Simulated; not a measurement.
# Cu2Cl2Ba2, PBE: a self-consistent calculation at fixed positions

Program: an electronic-structure code (development build), plane waves with its own PAW datasets. The cell is a known structure type with other elements put in, then strained and with its atoms displaced. It was generated, and needn't be a real material.

## Input

Lengths are in Å, energies in eV and positions fractional. Keys for the starting density, mixing and convergence are left out.

```yaml
crystal:
  lattice:
    - [4.628829, 0.087238, 0.133136]
    - [-2.238864, 4.104566, -0.010339]
    - [0.265878, 0.129664, 9.550066]
  atoms:
    - { symbol: Cu, position: [0.324534, 0.627583, 0.753605], spin: 1, spin_axis: [0.9734, 0.04154, 0.22533] }
    - { symbol: Cu, position: [0.628045, 0.350414, 0.256015], spin: 1, spin_axis: [-0.78069, 0.39727, -0.48239] }
    - { symbol: Cl, position: [0.375811, 0.68323, 0.220188] }
    - { symbol: Cl, position: [0.54683, 0.329639, 0.727227] }
    - { symbol: Ba, position: [0.912422, 0.962993, 0.995271] }
    - { symbol: Ba, position: [0.984488, 0.921304, 0.510123] }
kpoints:
  mp_grid: { grid: [5, 4, 2], shift: [0.0, 0.0, 0.0] }
magnetization:
  noncollinear: true
  spin_orbit: false
scf:
  occupations: { method: fermi_dirac }
hamiltonian:
  pseudopotentials: { kind: paw }
  xc: pbe
basis:
  ecutwfc: 420
```

## Result

- Free energy: -27311.3390 eV per cell, -4551.8898 eV per atom (its zero depends on the PAW datasets)
- Energy extrapolated to zero smearing: -27311.2843 eV per cell
- Valence electrons: 72
- k-points at the start of the run: 22
- Spin: spinor wavefunctions, with every site's spin moment under 0.01 μB

Electrons near each atom are the smooth valence density's integral over a sphere (radii in Å: Cu 1.40, Cl 1.28, Ba 1.40). The spheres may overlap, only waves up to 11 Å⁻¹ are summed, and the values aren't ionic charges.

| Atom | Electrons |
|---|---|
| Cu 1 | 18.56 |
| Cu 2 | 18.27 |
| Cl 3 | 6.21 |
| Cl 4 | 6.31 |
| Ba 5 | 7.33 |
| Ba 6 | 7.31 |

Long-wave Fourier components of the smooth valence density, as its integral over the cell times exp(-iG·r), in electrons:

| h k l | d, Å | Re | Im |
|---|---|---|---|
| 0 0 1 | 9.536 | 0.02 | 0.85 |
| 0 0 2 | 4.768 | -31.9 | -1.76 |
| 0 1 0 | 4.145 | -15.5 | 2.55 |
| 1 0 0 | 4.099 | -17.0 | -1.51 |
| 1 -1 0 | 3.976 | 0.55 | -1.28 |
| 1 0 1 | 3.854 | 21.0 | 3.66 |
| 0 1 1 | 3.837 | -16.1 | -0.56 |
| 0 1 -1 | 3.766 | 17.1 | 2.66 |
| 1 -1 1 | 3.717 | -22.3 | 6.15 |
| 1 0 -1 | 3.684 | -21.5 | -2.82 |
| 1 -1 -1 | 3.624 | 21.6 | 5.27 |
| 1 0 2 | 3.209 | 29.3 | 7.11 |
| 0 0 3 | 3.179 | 0.29 | 0.74 |
| 0 1 2 | 3.169 | 30.2 | 3.59 |

This state isn't known to be the ground state.
